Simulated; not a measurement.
# In4S4, a composed functional: a self-consistent calculation at fixed positions

Program: an electronic-structure code (development build), plane waves with its own PAW datasets. The cell is strained, with displaced atoms. It was generated, and needn't be a real material.

## Input

Lengths are in Å, energies in eV and positions fractional. Keys for the starting density, mixing and convergence are left out.

```yaml
crystal:
  lattice:
    - [3.820031, 0.022508, -0.017062]
    - [0.062733, 10.866478, -0.03651]
    - [-0.075578, -0.013417, 3.871953]
  atoms:
    - { symbol: In, position: [0.007984, 0.123372, 0.973783] }
    - { symbol: In, position: [0.502766, 0.612727, 0.485795] }
    - { symbol: In, position: [0.873893, 0.884983, 0.06046] }
    - { symbol: In, position: [0.520971, 0.389935, 0.426079] }
    - { symbol: S, position: [0.093332, 0.365651, 0.008733] }
    - { symbol: S, position: [0.451796, 0.86718, 0.501682] }
    - { symbol: S, position: [0.928744, 0.636643, 0.970372] }
    - { symbol: S, position: [0.507167, 0.11878, 0.47593] }
kpoints:
  mp_grid: { grid: [3, 1, 3], shift: [0, 0, 0] }
magnetization:
  spin_polarized: false
scf:
  occupations: { method: fermi_dirac }
hamiltonian:
  pseudopotentials: { kind: paw }
  xc: { preset: r2scan0, exx: 0.346 }
basis:
  ecutwfc: 500
```

## Result

The hybrid ran on the mesh above. Its free energy and density were then corrected to a 5×2×5 mesh, by adding the change that an r2SCAN run showed between the two meshes.

- Free energy: -26070.7129 eV per cell, -3258.8391 eV per atom (its zero depends on the PAW datasets)
- Valence electrons: 76
- k-points at the start of the run: 5
- Spin: not polarised

Electrons near each atom are the smooth valence density's integral over a sphere (radii in Å: In 1.40, S 1.32). The spheres may overlap, only waves up to 11 Å⁻¹ are summed, and the values aren't ionic charges.

| Atom | Electrons |
|---|---|
| In 1 | 11.41 |
| In 2 | 11.55 |
| In 3 | 11.50 |
| In 4 | 11.63 |
| S 5 | 5.49 |
| S 6 | 5.44 |
| S 7 | 5.43 |
| S 8 | 5.37 |

Long-wave Fourier components of the smooth valence density, as its integral over the cell times exp(-iG·r), in electrons:

| h k l | d, Å | Re | Im |
|---|---|---|---|
| 0 1 0 | 10.866 | -0.29 | 0.10 |
| 0 2 0 | 5.433 | 3.96 | -0.16 |
| 0 0 1 | 3.872 | 0.21 | -6.78 |
| 1 0 0 | 3.819 | -3.40 | 5.93 |
| 0 1 -1 | 3.655 | 15.4 | -3.12 |
| 0 1 1 | 3.639 | 15.6 | -0.02 |
| 0 3 0 | 3.622 | -1.27 | -0.15 |
| 1 1 0 | 3.616 | 9.91 | 0.98 |
| 1 -1 0 | 3.590 | 20.9 | 5.10 |
| 0 2 -1 | 3.163 | -9.32 | 1.54 |
| 0 2 1 | 3.143 | 5.05 | -0.85 |
| 1 2 0 | 3.141 | -5.34 | -1.20 |
| 1 -2 0 | 3.107 | 0.64 | 3.33 |
| 1 0 -1 | 2.752 | 31.0 | -0.05 |

This state isn't known to be the ground state.
